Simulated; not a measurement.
# In2Se4Tl2, PBEsol: a self-consistent calculation at fixed positions

Program: an electronic-structure code (development build), plane waves with its own PAW datasets. The cell is strained, with displaced atoms. It was generated, and needn't be a real material.

## Input

Lengths are in Å, energies in eV and positions fractional. Keys for the starting density, mixing and convergence are left out.

```yaml
crystal:
  lattice:
    - [-4.091032, 4.073438, 3.375956]
    - [4.139338, -4.024491, 3.375199]
    - [4.032903, 3.966361, -3.31819]
  atoms:
    - { symbol: In, position: [0.758014, 0.228777, 0.423162] }
    - { symbol: In, position: [0.304949, 0.801946, 0.511668] }
    - { symbol: Se, position: [0.704419, 0.178957, 0.793129] }
    - { symbol: Se, position: [0.213265, 0.287805, 0.501866] }
    - { symbol: Se, position: [0.258263, 0.791381, 0.149578] }
    - { symbol: Se, position: [0.7887, 0.651589, 0.490436] }
    - { symbol: Tl, position: [0.251681, 0.263177, 0.050556] }
    - { symbol: Tl, position: [0.728185, 0.728315, 0.974149] }
kpoints:
  mp_grid: { grid: [4, 4, 3], shift: [0.0, 0.5, 0.5] }
magnetization:
  spin_polarized: false
scf:
  occupations: { method: gaussian, width: 0.0373 }
  lower_state_search: "off"
hamiltonian:
  pseudopotentials: { kind: paw }
  xc: pbesol
basis:
  ecutwfc: 420
```

## Result

- Free energy: -55340.9255 eV per cell, -6917.6157 eV per atom (its zero depends on the PAW datasets)
- Energy extrapolated to zero smearing: -55340.9255 eV per cell
- Valence electrons: 116
- k-points at the start of the run: 24
- Spin: not polarised

Electrons near each atom are the smooth valence density's integral over a sphere (radii in Å: In 1.40, Se 1.40, Tl 1.40). The spheres may overlap, only waves up to 11 Å⁻¹ are summed, and the values aren't ionic charges.

| Atom | Electrons |
|---|---|
| In 1 | 11.40 |
| In 2 | 11.65 |
| Se 3 | 15.11 |
| Se 4 | 14.84 |
| Se 5 | 15.11 |
| Se 6 | 14.86 |
| Tl 7 | 11.19 |
| Tl 8 | 11.16 |

Long-wave Fourier components of the smooth valence density, as the integral over the cell of the density times exp(-iG·r), in electrons:

| h k l | d, Å | Re | Im |
|---|---|---|---|
| 1 -1 0 | 5.772 | -6.16 | -2.10 |
| 0 0 1 | 5.689 | -16.0 | -4.26 |
| 0 1 0 | 5.241 | 0.75 | -1.83 |
| 1 0 0 | 5.207 | -2.61 | -0.09 |
| 1 0 -1 | 5.168 | 15.9 | 0.32 |
| 0 1 -1 | 5.133 | -5.15 | 3.39 |
| 1 -1 -1 | 4.085 | 8.08 | 2.08 |
| 1 -1 1 | 4.019 | 0.36 | 1.63 |
| 1 1 -1 | 3.375 | 12.6 | 9.56 |
| 1 -2 0 | 3.228 | -37.5 | 8.47 |
| 0 1 1 | 3.217 | 19.1 | 7.72 |
| 2 -1 -1 | 3.212 | -32.7 | 3.83 |
| 2 -1 0 | 3.204 | 17.7 | -4.01 |
| 1 0 1 | 3.192 | -23.4 | -6.40 |

This state isn't known to be the ground state.
